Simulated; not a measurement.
# Cu16Cd4Ho4, PBE: a self-consistent calculation at fixed positions

Program: an electronic-structure code (development build), plane waves with its own PAW datasets. The cell is disordered. It was generated, and needn't be a real material.

## Input

Lengths are in Å, energies in eV and positions fractional. Keys for the starting density, mixing and convergence are left out.

```yaml
crystal:
  lattice:
    - [7.489202, -0.549424, -0.052798]
    - [-0.084721, 7.751305, 0.260426]
    - [-0.239333, -0.566419, 7.419909]
  atoms:
    - { symbol: Cu, position: [0.919629, 0.505187, 0.222781] }
    - { symbol: Cu, position: [0.481966, 0.059128, 0.455627] }
    - { symbol: Cu, position: [0.183482, 0.153957, 0.994345] }
    - { symbol: Cu, position: [0.400872, 0.841072, 0.114309] }
    - { symbol: Cu, position: [0.16589, 0.078887, 0.538901] }
    - { symbol: Cu, position: [0.878964, 0.539443, 0.559374] }
    - { symbol: Cu, position: [0.792608, 0.283235, 0.992051] }
    - { symbol: Cu, position: [0.501111, 0.16045, 0.103674] }
    - { symbol: Cu, position: [0.256518, 0.548566, 0.172154] }
    - { symbol: Cu, position: [0.271058, 0.793542, 0.446752] }
    - { symbol: Cu, position: [0.374671, 0.279008, 0.757165] }
    - { symbol: Cu, position: [0.140692, 0.401873, 0.441106] }
    - { symbol: Cu, position: [0.664243, 0.689828, 0.213903] }
    - { symbol: Cu, position: [0.501233, 0.526507, 0.957061] }
    - { symbol: Cu, position: [0.699064, 0.939504, 0.994072] }
    - { symbol: Cu, position: [0.712095, 0.111969, 0.70664] }
    - { symbol: Cd, position: [0.832932, 0.605428, 0.910521] }
    - { symbol: Cd, position: [0.981879, 0.942631, 0.787865] }
    - { symbol: Cd, position: [0.415466, 0.959327, 0.798366] }
    - { symbol: Cd, position: [0.75871, 0.836354, 0.519196] }
    - { symbol: Ho, position: [0.502563, 0.529917, 0.513335] }
    - { symbol: Ho, position: [0.193451, 0.632159, 0.775314] }
    - { symbol: Ho, position: [0.833626, 0.169303, 0.353084] }
    - { symbol: Ho, position: [0.025447, 0.85887, 0.164004] }
kpoints:
  mp_grid: { grid: [3, 3, 3], shift: [0.5, 0.0, 0.0] }
magnetization:
  spin_polarized: false
scf:
  occupations: { method: fermi_dirac }
  lower_state_search: "off"
hamiltonian:
  pseudopotentials: { kind: paw }
  xc: pbe
basis:
  ecutwfc: 420
```

## Result

- Free energy: -184283.1253 eV per cell, -7678.4636 eV per atom (its zero depends on the PAW datasets)
- Energy extrapolated to zero smearing: -184281.6525 eV per cell
- Valence electrons: 468
- k-points at the start of the run: 14
- Spin: not polarised

Electrons near each atom are the smooth valence density's integral over a sphere (radii in Å: Cu 1.40, Cd 1.40, Ho 1.40). The spheres may overlap, only waves up to 11 Å⁻¹ are summed, and the values aren't ionic charges.

| Atom | Electrons |
|---|---|
| Cu 1 | 18.68 |
| Cu 2 | 18.47 |
| Cu 3 | 18.38 |
| Cu 4 | 18.61 |
| Cu 5 | 18.51 |
| Cu 6 | 18.53 |
| Cu 7 | 18.46 |
| Cu 8 | 18.46 |
| Cu 9 | 18.49 |
| Cu 10 | 18.53 |
| Cu 11 | 18.51 |
| Cu 12 | 18.54 |
| Cu 13 | 18.65 |
| Cu 14 | 18.50 |
| Cu 15 | 18.67 |
| Cu 16 | 18.65 |
| Cd 17 | 19.02 |
| Cd 18 | 19.05 |
| Cd 19 | 19.01 |
| Cd 20 | 19.02 |
| Ho 21 | 18.96 |
| Ho 22 | 19.03 |
| Ho 23 | 19.00 |
| Ho 24 | 19.02 |

Long-wave Fourier components of the smooth valence density, as its integral over the cell times exp(-iG·r), in electrons:

| h k l | d, Å | Re | Im |
|---|---|---|---|
| 0 1 0 | 7.721 | 18.8 | 21.2 |
| 1 0 0 | 7.478 | -13.5 | 4.82 |
| 0 0 1 | 7.434 | 14.9 | -1.59 |
| 1 -1 0 | 5.618 | -19.1 | -4.73 |
| 0 1 -1 | 5.480 | -15.8 | -22.6 |
| 1 0 -1 | 5.373 | -24.4 | 23.6 |
| 0 1 1 | 5.238 | 21.7 | 25.9 |
| 1 0 1 | 5.176 | -10.7 | 6.73 |
| 1 1 0 | 5.155 | -20.9 | 8.11 |
| 1 -1 1 | 4.492 | 25.3 | 9.95 |
| 1 -1 -1 | 4.471 | -17.7 | -33.6 |
| 1 1 -1 | 4.351 | 38.3 | -1.08 |
| 1 1 1 | 4.129 | -15.5 | 8.81 |
| 0 2 0 | 3.860 | 47.6 | -45.2 |

This state isn't known to be the ground state.
